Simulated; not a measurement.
# Au2Gd2, PBE +U: a self-consistent calculation at fixed positions

Program: an electronic-structure code (development build), plane waves with its own PAW datasets. The cell matches entry 1510156 of the Crystallography Open Database, at 0.960 times its volume per atom.

## Input

Lengths are in Å, energies in eV and positions fractional. Keys for the starting density, mixing and convergence are left out.

```yaml
crystal:
  lattice:
    - [7.0892196, 0.0, 0.0]
    - [0.0, 3.5446098, 0.0]
    - [0.0, 0.0, 3.5446098]
  atoms:
    - { symbol: Au, position: [0.0, 0.0, 0.0] }
    - { symbol: Au, position: [0.5, 0.0, 0.0] }
    - { symbol: Gd, position: [0.25, 0.5, 0.5] }
    - { symbol: Gd, position: [0.75, 0.5, 0.5] }
kpoints:
  mp_grid: { grid: [3, 5, 5], shift: [0.0, 0.5, 0.5] }
magnetization:
  spin_polarized: true
scf:
  occupations: { method: fermi_dirac }
hamiltonian:
  pseudopotentials: { kind: paw }
  xc: pbe
  hubbard:
    projectors: all-electron-ortho-atomic
    sites: [{ species: Gd, l: f, u: 4.23, j: 0.54 }]
basis:
  ecutwfc: 420
```

## Result

- Free energy: -44965.9577 eV per cell, -11241.4894 eV per atom (its zero depends on the PAW datasets)
- Energy extrapolated to zero smearing: -44965.9004 eV per cell
- Valence electrons: 74
- k-points at the start of the run: 12
- Spin: collinear
- Total spin moment of the cell: about 14.9 μB

Electrons near each atom are the smooth valence density's integral over a sphere (radii in Å: Au 1.40, Gd 1.40). The spheres may overlap, only waves up to 11 Å⁻¹ are summed, and the values aren't ionic charges. The spin moments are the program's own, from other spheres that don't overlap.

| Atom | Electrons | Spin moment, μB |
|---|---|---|
| Au 1 | 17.94 | 0.04 |
| Au 2 | 17.94 | 0.04 |
| Gd 3 | 15.76 | 7.18 |
| Gd 4 | 15.76 | 7.18 |

Long-wave Fourier components of the smooth valence density, as its integral over the cell times exp(-iG·r), in electrons:

| h k l | d, Å | Re | Im |
|---|---|---|---|
| 0 0 1 | 3.545 | 3.10 | 0.00 |
| 0 1 0 | 3.545 | 3.10 | 0.00 |
| 2 0 0 | 3.545 | 3.08 | 0.00 |
| 0 1 1 | 2.506 | 36.7 | 0.00 |
| 0 1 -1 | 2.506 | 36.7 | 0.00 |
| 2 0 1 | 2.506 | 36.8 | 0.00 |
| 2 0 -1 | 2.506 | 36.8 | 0.00 |
| 2 1 0 | 2.506 | 36.8 | 0.00 |
| 2 -1 0 | 2.506 | 36.8 | 0.00 |
| 2 1 1 | 2.046 | 0.92 | 0.00 |
| 2 1 -1 | 2.046 | 0.92 | 0.00 |
| 2 -1 1 | 2.046 | 0.92 | 0.00 |
| 2 -1 -1 | 2.046 | 0.92 | 0.00 |
| 0 0 2 | 1.772 | 21.6 | 0.00 |

This state isn't known to be the ground state.
